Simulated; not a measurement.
# ScRh3Ga, r2SCAN with spin-orbit coupling: a self-consistent calculation at fixed positions

Program: an electronic-structure code (development build), plane waves with its own PAW datasets. The cell is a known structure type with other elements put in, at an estimated volume. It was generated, and needn't be a real material.

## Input

Lengths are in Å, energies in eV and positions fractional. Keys for the starting density, mixing and convergence are left out.

```yaml
crystal:
  lattice:
    - [4.37193, 0.0, 0.0]
    - [0.0, 4.37193, 0.0]
    - [0.0, 0.0, 4.37193]
  atoms:
    - { symbol: Sc, position: [0.0, 0.0, 0.0] }
    - { symbol: Rh, position: [0.0, 0.5, 0.5], spin: 1, spin_axis: [1.0, 0.0, 0.0] }
    - { symbol: Rh, position: [0.5, 0.0, 0.5], spin: 1, spin_axis: [1.0, 0.0, 0.0] }
    - { symbol: Rh, position: [0.5, 0.5, 0.0], spin: 1, spin_axis: [1.0, 0.0, 0.0] }
    - { symbol: Ga, position: [0.5, 0.5, 0.5] }
kpoints:
  mp_grid: { grid: [4, 4, 4], shift: [0.0, 0.0, 0.0] }
magnetization:
  noncollinear: true
  spin_orbit: true
scf:
  occupations: { method: methfessel_paxton, width: 0.1075 }
hamiltonian:
  pseudopotentials: { kind: paw_fr }
  xc: r2scan
basis:
  ecutwfc: 500
```

## Result

- Free energy: -25152.7768 eV per cell, -5030.5554 eV per atom (its zero depends on the PAW datasets)
- Energy extrapolated to zero smearing: -25152.7769 eV per cell
- Valence electrons: 75
- k-points at the start of the run: 18
- Spin: spinor wavefunctions
- Total spin moment of the cell: about (0.8, 0.0, 0.0) μB

Electrons near each atom are the smooth valence density's integral over a sphere (radii in Å: Sc 1.40, Rh 1.40, Ga 1.40). The spheres may overlap, only waves up to 11 Å⁻¹ are summed, and the values aren't ionic charges. The spin moments are the program's own, under a smooth weight round each atom that overlaps its neighbours', so an atom can show some of a neighbour's spin and they needn't add up to the total.

| Atom | Electrons | Spin moment (x, y, z), μB |
|---|---|---|
| Sc 1 | 9.29 | -0.08, 0.00, 0.00 |
| Rh 2 | 16.51 | 0.30, 0.00, 0.00 |
| Rh 3 | 16.51 | 0.30, 0.00, 0.00 |
| Rh 4 | 16.51 | 0.30, 0.00, 0.00 |
| Ga 5 | 14.11 | 0.01, 0.00, 0.00 |

Long-wave Fourier components of the smooth valence density, as its integral over the cell times exp(-iG·r), in electrons:

| h k l | d, Å | Re | Im |
|---|---|---|---|
| 0 0 1 | 4.372 | -16.2 | 0.00 |
| 0 1 0 | 4.372 | -16.2 | 0.00 |
| 1 0 0 | 4.372 | -16.2 | 0.00 |
| 0 1 1 | 3.091 | 4.57 | 0.00 |
| 0 1 -1 | 3.091 | 4.57 | 0.00 |
| 1 0 1 | 3.091 | 4.57 | 0.00 |
| 1 0 -1 | 3.091 | 4.57 | 0.00 |
| 1 1 0 | 3.091 | 4.57 | 0.00 |
| 1 -1 0 | 3.091 | 4.57 | 0.00 |
| 1 1 1 | 2.524 | 24.3 | 0.00 |
| 1 1 -1 | 2.524 | 24.3 | 0.00 |
| 1 -1 1 | 2.524 | 24.3 | 0.00 |
| 1 -1 -1 | 2.524 | 24.3 | 0.00 |
| 0 0 2 | 2.186 | 34.7 | 0.00 |

This state isn't known to be the ground state.
